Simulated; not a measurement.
# MgRh6As4, PBE: a self-consistent calculation at fixed positions

Program: an electronic-structure code (development build), plane waves with its own PAW datasets. The cell is strained, with displaced atoms. It was generated, and needn't be a real material.

## Input

Lengths are in Å, energies in eV and positions fractional. Keys for the starting density, mixing and convergence are left out.

```yaml
crystal:
  lattice:
    - [3.602159, 6.229152, -0.003316]
    - [-3.596996, 6.226171, -0.003984]
    - [0.000332, -0.002094, 3.573982]
  atoms:
    - { symbol: Mg, position: [0.995092, 0.018059, 0.997989] }
    - { symbol: Rh, position: [0.552908, 0.907507, 0.97177] }
    - { symbol: Rh, position: [0.89141, 0.54877, 0.028309] }
    - { symbol: Rh, position: [0.570638, 0.503527, 0.072752] }
    - { symbol: Rh, position: [0.162391, 0.607305, 0.568763] }
    - { symbol: Rh, position: [0.625545, 0.173465, 0.558775] }
    - { symbol: Rh, position: [0.204338, 0.169203, 0.542104] }
    - { symbol: As, position: [0.314643, 0.328151, 0.057439] }
    - { symbol: As, position: [0.824835, 0.3465, 0.463592] }
    - { symbol: As, position: [0.318918, 0.840991, 0.55415] }
    - { symbol: As, position: [0.851092, 0.814406, 0.548837] }
kpoints:
  mp_grid: { grid: [3, 3, 5], shift: [0.0, 0.0, 0.0] }
magnetization:
  spin_polarized: false
scf:
  occupations: { method: fermi_dirac }
  lower_state_search: "off"
hamiltonian:
  pseudopotentials: { kind: paw }
  xc: pbe
basis:
  ecutwfc: 420
```

## Result

- Free energy: -59765.7528 eV per cell, -5433.2503 eV per atom (its zero depends on the PAW datasets)
- Energy extrapolated to zero smearing: -59765.6620 eV per cell
- Valence electrons: 172
- k-points at the start of the run: 23
- Spin: not polarised

Electrons near each atom are the smooth valence density's integral over a sphere (radii in Å: Mg 1.40, Rh 1.40, As 1.40). The spheres may overlap, only waves up to 11 Å⁻¹ are summed, and the values aren't ionic charges.

| Atom | Electrons |
|---|---|
| Mg 1 | 9.16 |
| Rh 2 | 16.48 |
| Rh 3 | 16.69 |
| Rh 4 | 16.61 |
| Rh 5 | 16.98 |
| Rh 6 | 16.62 |
| Rh 7 | 16.91 |
| As 8 | 14.54 |
| As 9 | 15.06 |
| As 10 | 14.80 |
| As 11 | 15.41 |

Long-wave Fourier components of the smooth valence density, as its integral over the cell times exp(-iG·r), in electrons:

| h k l | d, Å | Re | Im |
|---|---|---|---|
| 1 0 0 | 6.235 | -2.66 | 2.92 |
| 0 1 0 | 6.231 | -6.89 | -4.19 |
| 1 1 0 | 6.228 | -12.1 | 0.68 |
| 1 -1 0 | 3.600 | -6.95 | -11.3 |
| 2 1 0 | 3.598 | -4.50 | 5.76 |
| 1 2 0 | 3.595 | -7.92 | -5.37 |
| 0 0 1 | 3.574 | -13.2 | 8.06 |
| 2 0 0 | 3.118 | -12.2 | 2.08 |
| 0 2 0 | 3.115 | 1.11 | 7.15 |
| 2 2 0 | 3.114 | -5.88 | -13.8 |
| 1 1 -1 | 3.101 | -4.75 | -4.63 |
| 1 0 -1 | 3.101 | -20.6 | 7.09 |
| 0 1 -1 | 3.101 | -6.06 | -10.9 |
| 1 0 1 | 3.100 | -8.75 | 11.9 |

This state isn't known to be the ground state.
